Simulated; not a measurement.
# Mn2F4, PBE +U: a self-consistent calculation at fixed positions

Program: an electronic-structure code (development build), plane waves with its own PAW datasets. The cell is a slab in vacuum. It was generated, and needn't be a real material.

## Input

Lengths are in Å, energies in eV and positions fractional. Keys for the starting density, mixing and convergence are left out.

```yaml
crystal:
  lattice:
    - [5.01304, 0.0, 0.0]
    - [-0.031697, 3.432895, 0.0]
    - [0.0, 0.0, 16.15605]
  atoms:
    - { symbol: Mn, position: [0.995168, 0.95499, 0.267975], spin: 4.5 }
    - { symbol: Mn, position: [0.534538, 0.447219, 0.129996], spin: -4.5 }
    - { symbol: F, position: [0.264458, 0.955099, 0.06254] }
    - { symbol: F, position: [0.836989, 0.550685, 0.041756] }
    - { symbol: F, position: [0.70108, 0.124501, 0.179486] }
    - { symbol: F, position: [0.17763, 0.453364, 0.220166] }
kpoints:
  mp_grid: { grid: [4, 5, 1], shift: [0.5, 0.0, 0.0] }
magnetization:
  spin_polarized: true
scf:
  occupations: { method: gaussian, width: 0.0223 }
hamiltonian:
  pseudopotentials: { kind: paw }
  xc: pbe
  hubbard:
    sites: [{ species: Mn, l: d, u_eff: 6.63 }]
    projectors: all-electron-ortho-atomic
basis:
  ecutwfc: 420
```

## Result

- Free energy: -11024.8748 eV per cell, -1837.4791 eV per atom (its zero depends on the PAW datasets)
- Energy extrapolated to zero smearing: -11024.8737 eV per cell
- Valence electrons: 58
- k-points at the start of the run: 10
- Spin: collinear
- Total spin moment of the cell: about 1.2 μB

Electrons near each atom are the smooth valence density's integral over a sphere (radii in Å: Mn 1.40, F 0.96). The spheres may overlap, only waves up to 11 Å⁻¹ are summed, and the values aren't ionic charges. The spin moments are the program's own, from other spheres that don't overlap.

| Atom | Electrons | Spin moment, μB |
|---|---|---|
| Mn 1 | 13.74 | 4.23 |
| Mn 2 | 14.94 | -3.43 |
| F 3 | 6.53 | 0.21 |
| F 4 | 6.52 | 0.31 |
| F 5 | 6.93 | -0.02 |
| F 6 | 6.71 | 0.06 |

Long-wave Fourier components of the smooth valence density, as its integral over the cell times exp(-iG·r), in electrons:

| h k l | d, Å | Re | Im |
|---|---|---|---|
| 0 0 1 | 16.156 | 26.1 | -42.7 |
| 0 0 2 | 8.078 | -14.1 | -26.8 |
| 0 0 3 | 5.385 | -8.25 | 0.32 |
| 1 0 0 | 5.013 | 4.05 | 2.51 |
| 1 0 1 | 4.788 | -6.12 | -2.49 |
| 1 0 -1 | 4.788 | -8.40 | 7.89 |
| 1 0 2 | 4.259 | -6.54 | 14.7 |
| 1 0 -2 | 4.259 | -13.1 | -12.4 |
| 0 0 4 | 4.039 | 5.25 | -4.93 |
| 1 0 3 | 3.669 | 17.1 | 14.6 |
| 1 0 -3 | 3.669 | 12.1 | -20.8 |
| 0 1 0 | 3.433 | -1.25 | -2.92 |
| 0 1 1 | 3.358 | -11.4 | -3.37 |
| 0 1 -1 | 3.358 | -3.71 | 0.18 |

This state isn't known to be the ground state.
